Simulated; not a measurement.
# Sn4Zn4Ba2, ωPBEh: a self-consistent calculation at fixed positions

Program: an electronic-structure code (development build), plane waves with its own PAW datasets. The cell matches entry 7222661 of the Crystallography Open Database, at 1.016 times its volume per atom.

## Input

Lengths are in Å, energies in eV and positions fractional. Keys for the starting density, mixing and convergence are left out.

```yaml
crystal:
  lattice:
    - [4.714756, 0.0, 0.0]
    - [0.0, 4.714756, 0.0]
    - [0.0, 0.0, 11.389805]
  atoms:
    - { symbol: Sn, position: [0.0, 0.5, 0.866] }
    - { symbol: Sn, position: [0.5, 0.0, 0.134] }
    - { symbol: Zn, position: [0.0, 0.5, 0.614] }
    - { symbol: Zn, position: [0.5, 0.0, 0.386] }
    - { symbol: Ba, position: [0.0, 0.5, 0.248] }
    - { symbol: Ba, position: [0.5, 0.0, 0.752] }
    - { symbol: Sn, position: [0.0, 0.0, 0.5] }
    - { symbol: Sn, position: [0.5, 0.5, 0.5] }
    - { symbol: Zn, position: [0.0, 0.0, 0.0] }
    - { symbol: Zn, position: [0.5, 0.5, 0.0] }
kpoints:
  mp_grid: { grid: [3, 3, 1], shift: [0, 0, 0] }
magnetization:
  spin_polarized: false
scf:
  occupations: { method: fermi_dirac }
hamiltonian:
  pseudopotentials: { kind: paw }
  xc: wpbeh
basis:
  ecutwfc: 420
```

## Result

The hybrid ran on the mesh above. Its free energy and density were then corrected to a 4×4×2 mesh, by adding the change that a PBE run showed between the two meshes.

- Free energy: -49281.5143 eV per cell, -4928.1514 eV per atom (its zero depends on the PAW datasets)
- Valence electrons: 124
- k-points at the start of the run: 3
- Spin: not polarised

Electrons near each atom are the smooth valence density's integral over a sphere (radii in Å: Sn 1.40, Zn 1.40, Ba 1.40). The spheres may overlap, only waves up to 11 Å⁻¹ are summed, and the values aren't ionic charges.

| Atom | Electrons |
|---|---|
| Sn 1 | 12.30 |
| Sn 2 | 12.30 |
| Zn 3 | 11.35 |
| Zn 4 | 11.35 |
| Ba 5 | 7.41 |
| Ba 6 | 7.41 |
| Sn 7 | 12.38 |
| Sn 8 | 12.38 |
| Zn 9 | 11.12 |
| Zn 10 | 11.12 |

Long-wave Fourier components of the smooth valence density, as its integral over the cell times exp(-iG·r), in electrons:

| h k l | d, Å | Re | Im |
|---|---|---|---|
| 0 0 1 | 11.390 | -2.94 | 0.00 |
| 0 0 2 | 5.695 | 31.0 | 0.00 |
| 0 1 1 | 4.356 | 0.00 | -17.6 |
| 0 1 -1 | 4.356 | 0.00 | 17.6 |
| 1 0 1 | 4.356 | 0.00 | 17.6 |
| 1 0 -1 | 4.356 | 0.00 | -17.6 |
| 0 0 3 | 3.797 | -6.48 | 0.00 |
| 0 1 2 | 3.632 | 0.00 | -0.21 |
| 0 1 -2 | 3.632 | 0.00 | 0.21 |
| 1 0 2 | 3.632 | 0.00 | 0.21 |
| 1 0 -2 | 3.632 | 0.00 | -0.21 |
| 1 1 0 | 3.334 | -7.90 | 0.00 |
| 1 -1 0 | 3.334 | -7.90 | 0.00 |
| 1 1 1 | 3.200 | 1.85 | 0.00 |

This state isn't known to be the ground state.
